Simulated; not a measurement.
# F6CrHg, r2SCAN +U: a self-consistent calculation at fixed positions

Program: an electronic-structure code (development build), plane waves with its own PAW datasets. The cell is strained, with displaced atoms. It was generated, and needn't be a real material.

## Input

Lengths are in Å, energies in eV and positions fractional. Keys for the starting density, mixing and convergence are left out.

```yaml
crystal:
  lattice:
    - [5.071896, 0.097365, 0.055242]
    - [-2.451628, 4.477543, 0.015584]
    - [-0.00499, -2.97122, 4.826814]
  atoms:
    - { symbol: F, position: [0.254262, 0.912244, 0.787073] }
    - { symbol: F, position: [0.849335, 0.050954, 0.733451] }
    - { symbol: F, position: [0.622112, 0.546776, 0.795605] }
    - { symbol: F, position: [0.755395, 0.167629, 0.194777] }
    - { symbol: F, position: [0.105702, 0.814088, 0.192435] }
    - { symbol: F, position: [0.354593, 0.418432, 0.211883] }
    - { symbol: Cr, position: [0.980007, 0.976073, 0.980966] }
    - { symbol: Hg, position: [0.43777, 0.986634, 0.556919] }
kpoints:
  mp_grid: { grid: [4, 5, 4], shift: [0.5, 0.0, 0.0] }
magnetization:
  spin_polarized: true
scf:
  occupations: { method: fermi_dirac, width: 0.0175 }
hamiltonian:
  pseudopotentials: { kind: paw }
  xc: r2scan
  hubbard:
    projectors: atomic
    sites: [{ species: Cr, l: d, u: 3.72, j: 0.66 }]
total_charge: 2
basis:
  ecutwfc: 500
```

## Result

- Free energy: -22068.8491 eV per cell, -2758.6061 eV per atom (its zero depends on the PAW datasets)
- Energy extrapolated to zero smearing: -22068.8489 eV per cell
- Valence electrons: 74
- k-points at the start of the run: 40
- Spin: collinear
- Total spin moment of the cell: about 0.0 μB

Electrons near each atom are the smooth valence density's integral over a sphere (radii in Å: F 0.96, Cr 1.40, Hg 1.40). The spheres may overlap, only waves up to 11 Å⁻¹ are summed, and the values aren't ionic charges. The spin moments are the program's own, from other spheres that don't overlap.

| Atom | Electrons | Spin moment, μB |
|---|---|---|
| F 1 | 6.96 | -0.17 |
| F 2 | 6.66 | -0.17 |
| F 3 | 6.61 | -0.21 |
| F 4 | 6.49 | -0.36 |
| F 5 | 6.57 | -0.26 |
| F 6 | 6.51 | -0.34 |
| Cr 7 | 14.19 | 1.58 |
| Hg 8 | 18.86 | -0.30 |

Eigenvalues of the Hubbard occupation matrices (spin up; spin down):

- Cr 7 3d: 0.49 0.55 0.65 0.76 0.93; 0.18 0.20 0.22 0.43 0.45

Long-wave Fourier components of the smooth valence density, as its integral over the cell times exp(-iG·r), in electrons:

| h k l | d, Å | Re | Im |
|---|---|---|---|
| 0 0 1 | 4.854 | 4.68 | 7.39 |
| 1 0 0 | 4.328 | -3.13 | -3.85 |
| 0 1 -1 | 4.297 | 2.06 | -10.6 |
| 1 -1 0 | 4.160 | -0.92 | -7.17 |
| 0 1 0 | 3.874 | 29.6 | 3.12 |
| 1 0 -1 | 3.778 | 25.2 | 10.6 |
| 1 -1 1 | 3.751 | 25.3 | 1.88 |
| 1 0 1 | 2.868 | 14.8 | -0.12 |
| 0 1 -2 | 2.811 | 15.9 | 10.3 |
| 1 -1 -1 | 2.780 | 15.8 | -0.56 |
| 1 1 -1 | 2.635 | 4.97 | 9.86 |
| 1 -2 1 | 2.550 | 5.98 | 0.74 |
| 2 -1 0 | 2.534 | -0.18 | 7.37 |
| 0 1 1 | 2.470 | -6.96 | 9.75 |

This state isn't known to be the ground state.
